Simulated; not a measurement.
# Cl8Pa2, PBEsol: a self-consistent calculation at fixed positions

Program: an electronic-structure code (development build), plane waves with its own PAW datasets. The cell is strained, with displaced atoms. It was generated, and needn't be a real material.

## Input

Lengths are in Å, energies in eV and positions fractional. Keys for the starting density, mixing and convergence are left out.

```yaml
crystal:
  lattice:
    - [-4.227376, 4.196169, 3.781898]
    - [4.166144, -4.203835, 3.721917]
    - [4.226664, 4.203123, -3.790482]
  atoms:
    - { symbol: Cl, position: [0.37288, 0.804348, 0.57651] }
    - { symbol: Cl, position: [0.802366, 0.747234, 0.439628] }
    - { symbol: Cl, position: [0.741907, 0.805448, 0.943837] }
    - { symbol: Cl, position: [0.794704, 0.33951, 0.043069] }
    - { symbol: Cl, position: [0.652756, 0.216303, 0.442011] }
    - { symbol: Cl, position: [0.204368, 0.644663, 0.94175] }
    - { symbol: Cl, position: [0.237929, 0.175881, 0.040231] }
    - { symbol: Cl, position: [0.186879, 0.264382, 0.543526] }
    - { symbol: Pa, position: [0.109222, 0.86501, 0.238158] }
    - { symbol: Pa, position: [0.856958, 0.105971, 0.744147] }
kpoints:
  mp_grid: { grid: [3, 3, 3], shift: [0.0, 0.0, 0.0] }
magnetization:
  spin_polarized: false
scf:
  occupations: { method: fermi_dirac }
  lower_state_search: "off"
hamiltonian:
  pseudopotentials: { kind: paw }
  xc: pbesol
basis:
  ecutwfc: 420
```

## Result

- Free energy: -35438.2368 eV per cell, -3543.8237 eV per atom (its zero depends on the PAW datasets)
- Energy extrapolated to zero smearing: -35437.9497 eV per cell
- Valence electrons: 82
- k-points at the start of the run: 14
- Spin: not polarised

Electrons near each atom are the smooth valence density's integral over a sphere (radii in Å: Cl 1.28, Pa 1.40). The spheres may overlap, only waves up to 11 Å⁻¹ are summed, and the values aren't ionic charges.

| Atom | Electrons |
|---|---|
| Cl 1 | 6.22 |
| Cl 2 | 6.26 |
| Cl 3 | 6.27 |
| Cl 4 | 6.26 |
| Cl 5 | 6.19 |
| Cl 6 | 6.21 |
| Cl 7 | 6.25 |
| Cl 8 | 6.20 |
| Pa 9 | 9.63 |
| Pa 10 | 9.70 |

Long-wave Fourier components of the smooth valence density, as its integral over the cell times exp(-iG·r), in electrons:

| h k l | d, Å | Re | Im |
|---|---|---|---|
| 1 -1 0 | 5.937 | 0.08 | 1.54 |
| 0 0 1 | 5.936 | 0.85 | 1.18 |
| 1 0 -1 | 5.639 | 12.3 | 0.77 |
| 0 1 -1 | 5.601 | -9.61 | -0.05 |
| 1 0 0 | 5.590 | 12.9 | 2.09 |
| 0 1 0 | 5.549 | 13.7 | 0.90 |
| 1 -1 1 | 4.200 | -19.9 | -2.36 |
| 1 -1 -1 | 4.196 | 18.9 | 0.01 |
| 1 1 -1 | 3.752 | 1.11 | -0.06 |
| 1 0 -2 | 3.378 | 2.45 | -0.37 |
| 2 -1 -1 | 3.376 | -2.23 | 0.15 |
| 0 1 -2 | 3.370 | -1.34 | -1.00 |
| 2 -1 0 | 3.366 | 2.45 | -1.32 |
| 1 -2 1 | 3.351 | 0.22 | 0.13 |

This state isn't known to be the ground state.
